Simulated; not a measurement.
# F4Cl4Sn4, BLYP: a self-consistent calculation at fixed positions

Program: an electronic-structure code (development build), plane waves with its own PAW datasets. The cell is strained, with displaced atoms. It was generated, and needn't be a real material.

## Input

Lengths are in Å, energies in eV and positions fractional. Keys for the starting density, mixing and convergence are left out.

```yaml
crystal:
  lattice:
    - [6.124179, 0.071093, -0.019978]
    - [0.050656, 4.539543, 0.034863]
    - [-0.033055, 0.080955, 10.12311]
  atoms:
    - { symbol: F, position: [0.405149, 0.243334, 0.508221] }
    - { symbol: F, position: [0.127163, 0.754905, 0.98997] }
    - { symbol: F, position: [0.90166, 0.283257, 0.947474] }
    - { symbol: F, position: [0.619004, 0.776208, 0.492561] }
    - { symbol: Cl, position: [0.378747, 0.284595, 0.858859] }
    - { symbol: Cl, position: [0.111163, 0.737706, 0.349613] }
    - { symbol: Cl, position: [0.921704, 0.21051, 0.615899] }
    - { symbol: Cl, position: [0.583221, 0.758781, 0.143285] }
    - { symbol: Sn, position: [0.243839, 0.21629, 0.079827] }
    - { symbol: Sn, position: [0.260683, 0.782572, 0.593463] }
    - { symbol: Sn, position: [0.728208, 0.263651, 0.408582] }
    - { symbol: Sn, position: [0.783474, 0.733069, 0.94778] }
kpoints:
  mp_grid: { grid: [3, 4, 2], shift: [0.0, 0.5, 0.0] }
magnetization:
  spin_polarized: false
scf:
  occupations: { method: gaussian, width: 0.2977 }
  lower_state_search: "off"
hamiltonian:
  pseudopotentials: { kind: paw }
  xc: blyp
basis:
  ecutwfc: 420
```

## Result

- Free energy: -31751.9563 eV per cell, -2645.9964 eV per atom (its zero depends on the PAW datasets)
- Energy extrapolated to zero smearing: -31751.9563 eV per cell
- Valence electrons: 112
- k-points at the start of the run: 12
- Spin: not polarised

Electrons near each atom are the smooth valence density's integral over a sphere (radii in Å: F 0.96, Cl 1.28, Sn 1.40). The spheres may overlap, only waves up to 11 Å⁻¹ are summed, and the values aren't ionic charges.

| Atom | Electrons |
|---|---|
| F 1 | 6.68 |
| F 2 | 6.69 |
| F 3 | 6.69 |
| F 4 | 6.66 |
| Cl 5 | 6.24 |
| Cl 6 | 6.19 |
| Cl 7 | 6.26 |
| Cl 8 | 6.28 |
| Sn 9 | 11.98 |
| Sn 10 | 11.88 |
| Sn 11 | 12.01 |
| Sn 12 | 12.20 |

Long-wave Fourier components of the smooth valence density, as its integral over the cell times exp(-iG·r), in electrons:

| h k l | d, Å | Re | Im |
|---|---|---|---|
| 0 0 1 | 10.122 | 1.02 | -0.21 |
| 1 0 0 | 6.123 | 0.52 | -2.58 |
| 1 0 -1 | 5.255 | 9.16 | -5.22 |
| 1 0 1 | 5.223 | 15.5 | 1.43 |
| 0 0 2 | 5.061 | 44.2 | 2.17 |
| 0 1 0 | 4.538 | 2.55 | 0.33 |
| 0 1 1 | 4.166 | -5.58 | 2.18 |
| 0 1 -1 | 4.117 | -1.56 | 2.37 |
| 1 0 -2 | 3.914 | 24.1 | -0.95 |
| 1 0 2 | 3.888 | -22.9 | 6.93 |
| 1 1 0 | 3.686 | -0.76 | -3.23 |
| 1 -1 0 | 3.607 | -0.82 | -5.37 |
| 1 1 1 | 3.474 | -22.1 | 0.94 |
| 1 1 -1 | 3.454 | -23.1 | -3.56 |

This state isn't known to be the ground state.
